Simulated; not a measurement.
# CrCl2, a composed functional: a self-consistent calculation at fixed positions

Program: an electronic-structure code (development build), plane waves with its own PAW datasets. The cell is a known structure type with other elements put in, at an estimated volume. It was generated, and needn't be a real material.

## Input

Lengths are in Å, energies in eV and positions fractional. Keys for the starting density, mixing and convergence are left out.

```yaml
crystal:
  lattice:
    - [3.593003, 0.0, 0.0]
    - [-1.796501, 3.111634, 0.0]
    - [-1.796501, 1.037211, 5.4315]
  atoms:
    - { symbol: Cr, position: [0.0, 0.0, 0.0], spin: 3.0 }
    - { symbol: Cl, position: [0.25, 0.75, 0.75] }
    - { symbol: Cl, position: [0.75, 0.25, 0.25] }
kpoints:
  mp_grid: { grid: [6, 6, 4], shift: [0, 0, 0] }
magnetization:
  spin_polarized: true
scf:
  occupations: { method: fermi_dirac }
hamiltonian:
  pseudopotentials: { kind: paw }
  xc: { exchange: pbe, correlation: pbe, exx: { coeff: 0.131 } }
basis:
  ecutwfc: 420
```

## Result

- Free energy: -5540.3061 eV per cell, -1846.7687 eV per atom (its zero depends on the PAW datasets)
- Energy extrapolated to zero smearing: -5540.3058 eV per cell
- Valence electrons: 28
- k-points at the start of the run: 47
- Spin: collinear
- Total spin moment of the cell: about 4.0 μB

Electrons near each atom are the smooth valence density's integral over a sphere (radii in Å: Cr 1.40, Cl 1.28). The spheres may overlap, only waves up to 11 Å⁻¹ are summed, and the values aren't ionic charges. The spin moments are the program's own, from other spheres that don't overlap.

| Atom | Electrons | Spin moment, μB |
|---|---|---|
| Cr 1 | 13.06 | 3.48 |
| Cl 2 | 6.30 | 0.03 |
| Cl 3 | 6.30 | 0.03 |

Long-wave Fourier components of the smooth valence density, as the integral over the cell of the density times exp(-iG·r), in electrons:

| h k l | d, Å | Re | Im |
|---|---|---|---|
| 0 0 1 | 5.431 | 12.0 | 0.00 |
| 0 1 0 | 3.056 | 9.43 | 0.00 |
| 1 0 0 | 3.056 | 9.43 | 0.00 |
| 1 -1 -1 | 3.056 | 9.47 | 0.00 |
| 0 1 1 | 2.907 | 2.46 | 0.00 |
| 1 0 -1 | 2.907 | 2.46 | 0.00 |
| 1 -1 0 | 2.907 | 2.45 | 0.00 |
| 0 0 2 | 2.716 | 2.82 | 0.00 |
| 0 1 -1 | 2.473 | 13.1 | 0.00 |
| 1 -1 -2 | 2.473 | 13.3 | 0.00 |
| 1 0 1 | 2.473 | 13.1 | 0.00 |
| 0 1 2 | 2.251 | 7.49 | 0.00 |
| 1 0 -2 | 2.251 | 7.49 | 0.00 |
| 1 -1 1 | 2.251 | 7.42 | 0.00 |

This state isn't known to be the ground state.
